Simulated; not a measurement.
# Au2Co4O8, LDA: a self-consistent calculation at fixed positions

Program: an electronic-structure code (development build), plane waves with its own PAW datasets. The cell is a known structure type with other elements put in, at an estimated volume. It was generated, and needn't be a real material.

## Input

Lengths are in Å, energies in eV and positions fractional. Keys for the starting density, mixing and convergence are left out.

```yaml
crystal:
  lattice:
    - [0.0, 5.76697, 0.0]
    - [5.76697, 0.0, 0.0]
    - [2.883485, 2.883485, -4.654294]
  atoms:
    - { symbol: Au, position: [0.0, 0.0, 0.0] }
    - { symbol: Au, position: [0.75, 0.25, 0.5] }
    - { symbol: Co, position: [0.875, 0.625, 0.75] }
    - { symbol: Co, position: [0.375, 0.625, 0.25] }
    - { symbol: Co, position: [0.375, 0.625, 0.75] }
    - { symbol: Co, position: [0.375, 0.125, 0.25] }
    - { symbol: O, position: [0.613, 0.386, 0.228] }
    - { symbol: O, position: [0.136, 0.409, 0.728] }
    - { symbol: O, position: [0.159, 0.386, 0.228] }
    - { symbol: O, position: [0.136, 0.863, 0.728] }
    - { symbol: O, position: [0.137, 0.864, 0.272] }
    - { symbol: O, position: [0.614, 0.387, 0.772] }
    - { symbol: O, position: [0.591, 0.864, 0.272] }
    - { symbol: O, position: [0.614, 0.841, 0.772] }
kpoints:
  mp_grid: { grid: [4, 4, 4], shift: [0.0, 0.0, 0.0] }
magnetization:
  spin_polarized: false
scf:
  occupations: { method: gaussian, width: 0.1891 }
  lower_state_search: "off"
hamiltonian:
  pseudopotentials: { kind: paw }
  xc: lda
basis:
  ecutwfc: 420
```

## Result

- Free energy: -50408.6569 eV per cell, -3600.6183 eV per atom (its zero depends on the PAW datasets)
- Energy extrapolated to zero smearing: -50408.5171 eV per cell
- Valence electrons: 154
- k-points at the start of the run: 13
- Spin: not polarised

Electrons near each atom are the smooth valence density's integral over a sphere (radii in Å: Au 1.40, Co 1.39, O 0.95). The spheres may overlap, only waves up to 11 Å⁻¹ are summed, and the values aren't ionic charges.

| Atom | Electrons |
|---|---|
| Au 1 | 18.13 |
| Au 2 | 18.13 |
| Co 3 | 17.12 |
| Co 4 | 17.12 |
| Co 5 | 17.12 |
| Co 6 | 17.12 |
| O 7 | 5.60 |
| O 8 | 5.60 |
| O 9 | 5.60 |
| O 10 | 5.60 |
| O 11 | 5.60 |
| O 12 | 5.60 |
| O 13 | 5.60 |
| O 14 | 5.60 |

Long-wave Fourier components of the smooth valence density, as its integral over the cell times exp(-iG·r), in electrons:

| h k l | d, Å | Re | Im |
|---|---|---|---|
| 0 1 0 | 4.902 | -8.71 | 8.71 |
| 0 1 1 | 4.902 | -8.71 | -8.71 |
| 1 0 0 | 4.902 | -8.71 | -8.71 |
| 1 0 1 | 4.902 | -8.71 | 8.71 |
| 1 1 0 | 3.067 | 24.3 | 0.00 |
| 1 1 2 | 3.067 | 24.3 | 0.00 |
| 1 -1 1 | 3.067 | 24.3 | 0.00 |
| 1 -1 -1 | 3.067 | 24.3 | 0.00 |
| 0 2 1 | 2.884 | 23.1 | 0.00 |
| 2 0 1 | 2.884 | 23.1 | 0.00 |
| 0 1 2 | 2.732 | 26.7 | -26.7 |
| 0 1 -1 | 2.732 | 26.7 | 26.7 |
| 1 0 2 | 2.732 | 26.7 | 26.7 |
| 1 0 -1 | 2.732 | 26.7 | -26.7 |

This state isn't known to be the ground state.
